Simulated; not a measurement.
# PdRb2Cl6, PBE: a self-consistent calculation at fixed positions

Program: an electronic-structure code (development build), plane waves with its own PAW datasets. The cell is strained, with displaced atoms. It was generated, and needn't be a real material.

## Input

Lengths are in Å, energies in eV and positions fractional. Keys for the starting density, mixing and convergence are left out.

```yaml
crystal:
  lattice:
    - [-0.028333, 5.00642, 4.885902]
    - [5.016279, -0.105621, 4.96319]
    - [4.964474, 5.031904, -0.053816]
  atoms:
    - { symbol: Pd, position: [0.055023, 0.976417, 0.992203] }
    - { symbol: Rb, position: [0.287868, 0.238247, 0.233044] }
    - { symbol: Rb, position: [0.761337, 0.727554, 0.774965] }
    - { symbol: Cl, position: [0.761455, 0.266107, 0.212978] }
    - { symbol: Cl, position: [0.283868, 0.743888, 0.257588] }
    - { symbol: Cl, position: [0.168985, 0.823973, 0.769067] }
    - { symbol: Cl, position: [0.792893, 0.181228, 0.774577] }
    - { symbol: Cl, position: [0.239726, 0.238818, 0.754335] }
    - { symbol: Cl, position: [0.76108, 0.753376, 0.236857] }
kpoints:
  mp_grid: { grid: [3, 3, 3], shift: [0.0, 0.0, 0.5] }
magnetization:
  spin_polarized: false
scf:
  occupations: { method: fermi_dirac }
  lower_state_search: "off"
hamiltonian:
  pseudopotentials: { kind: paw }
  xc: pbe
basis:
  ecutwfc: 420
```

## Result

- Free energy: -19992.4786 eV per cell, -2221.3865 eV per atom (its zero depends on the PAW datasets)
- Energy extrapolated to zero smearing: -19992.4434 eV per cell
- Valence electrons: 78
- k-points at the start of the run: 14
- Spin: not polarised

Electrons near each atom are the smooth valence density's integral over a sphere (radii in Å: Pd 1.40, Rb 1.40, Cl 1.28). The spheres may overlap, only waves up to 11 Å⁻¹ are summed, and the values aren't ionic charges.

| Atom | Electrons |
|---|---|
| Pd 1 | 17.65 |
| Rb 2 | 7.44 |
| Rb 3 | 7.45 |
| Cl 4 | 6.15 |
| Cl 5 | 6.13 |
| Cl 6 | 6.61 |
| Cl 7 | 6.14 |
| Cl 8 | 6.23 |
| Cl 9 | 6.12 |

Long-wave Fourier components of the smooth valence density, as the integral over the cell of the density times exp(-iG·r), in electrons:

| h k l | d, Å | Re | Im |
|---|---|---|---|
| 0 1 0 | 5.873 | 19.8 | 2.18 |
| 0 0 1 | 5.794 | 20.8 | 0.60 |
| 1 0 0 | 5.753 | 17.9 | -4.31 |
| 1 1 1 | 5.712 | 15.3 | -2.20 |
| 1 0 1 | 5.070 | 12.8 | 4.89 |
| 0 1 1 | 5.004 | 13.5 | 6.21 |
| 1 1 0 | 4.950 | 12.5 | -3.36 |
| 1 -1 0 | 3.590 | 15.4 | -8.87 |
| 0 1 -1 | 3.589 | 14.3 | -2.99 |
| 1 1 2 | 3.534 | 14.4 | -0.22 |
| 1 2 1 | 3.527 | 14.3 | 3.11 |
| 1 0 -1 | 3.511 | 13.8 | -8.30 |
| 2 1 1 | 3.497 | 12.5 | -4.12 |
| 1 -1 1 | 3.084 | 11.5 | -2.93 |

This state isn't known to be the ground state.
